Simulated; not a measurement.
# SAsCOH3, BLYP: a self-consistent calculation at fixed positions

Program: an electronic-structure code (development build), plane waves with its own PAW datasets. The system is an isolated atom, molecule or cluster in a periodic box.

## Input

Lengths are in Å, energies in eV and positions fractional. Keys for the starting density, mixing and convergence are left out.

```yaml
crystal:
  lattice:
    - [11.663283, 0.0, 0.0]
    - [0.0, 10.747144, 0.0]
    - [0.0, 0.0, 11.336432]
  atoms:
    - { symbol: S, position: [0.347962287, 0.581153819, 0.532621046] }
    - { symbol: As, position: [0.461610036, 0.434493153, 0.46050311] }
    - { symbol: C, position: [0.600202509, 0.534016976, 0.432878744] }
    - { symbol: O, position: [0.621277312, 0.622375718, 0.507188973] }
    - { symbol: H, position: [0.39484952, 0.584706797, 0.642005273] }
    - { symbol: H, position: [0.499319016, 0.377624282, 0.575180948] }
    - { symbol: H, position: [0.652037713, 0.516233829, 0.357994727] }
kpoints:
  mp_grid: { grid: [1, 1, 1], shift: [0.0, 0.0, 0.0] }
magnetization:
  spin_polarized: false
scf:
  occupations: { method: gaussian, width: 0.0971 }
  lower_state_search: "off"
hamiltonian:
  pseudopotentials: { kind: paw }
  xc: blyp
basis:
  ecutwfc: 420
```

## Result

- Free energy: -6640.3121 eV per cell, -948.6160 eV per atom (its zero depends on the PAW datasets)
- Energy extrapolated to zero smearing: -6640.3121 eV per cell
- Valence electrons: 34
- k-points at the start of the run: 1
- Spin: not polarised

Electrons near each atom are the smooth valence density's integral over a sphere (radii in Å: S 1.32, As 1.40, C 1.06, O 0.95, H 0.66). The spheres may overlap, only waves up to 11 Å⁻¹ are summed, and the values aren't ionic charges.

| Atom | Electrons |
|---|---|
| S 1 | 5.49 |
| As 2 | 14.46 |
| C 3 | 4.61 |
| O 4 | 5.75 |
| H 5 | 0.75 |
| H 6 | 0.71 |
| H 7 | 0.91 |

Long-wave Fourier components of the smooth valence density, as its integral over the cell times exp(-iG·r), in electrons:

| h k l | d, Å | Re | Im |
|---|---|---|---|
| 1 0 0 | 11.663 | -26.9 | -1.62 |
| 0 0 1 | 11.336 | -31.1 | -3.19 |
| 0 1 0 | 10.747 | -28.4 | 1.92 |
| 1 0 1 | 8.129 | 26.4 | 4.64 |
| 1 0 -1 | 8.129 | 23.0 | -1.67 |
| 1 1 0 | 7.903 | 20.3 | 2.26 |
| 1 -1 0 | 7.903 | 25.0 | 1.14 |
| 0 1 1 | 7.799 | 24.1 | 1.41 |
| 0 1 -1 | 7.799 | 27.7 | -4.93 |
| 1 1 1 | 6.483 | -18.5 | -4.19 |
| 1 1 -1 | 6.483 | -18.3 | -0.16 |
| 1 -1 1 | 6.483 | -26.2 | -5.18 |
| 1 -1 -1 | 6.483 | -20.1 | 3.00 |
| 2 0 0 | 5.832 | 12.1 | 1.93 |

This state isn't known to be the ground state.
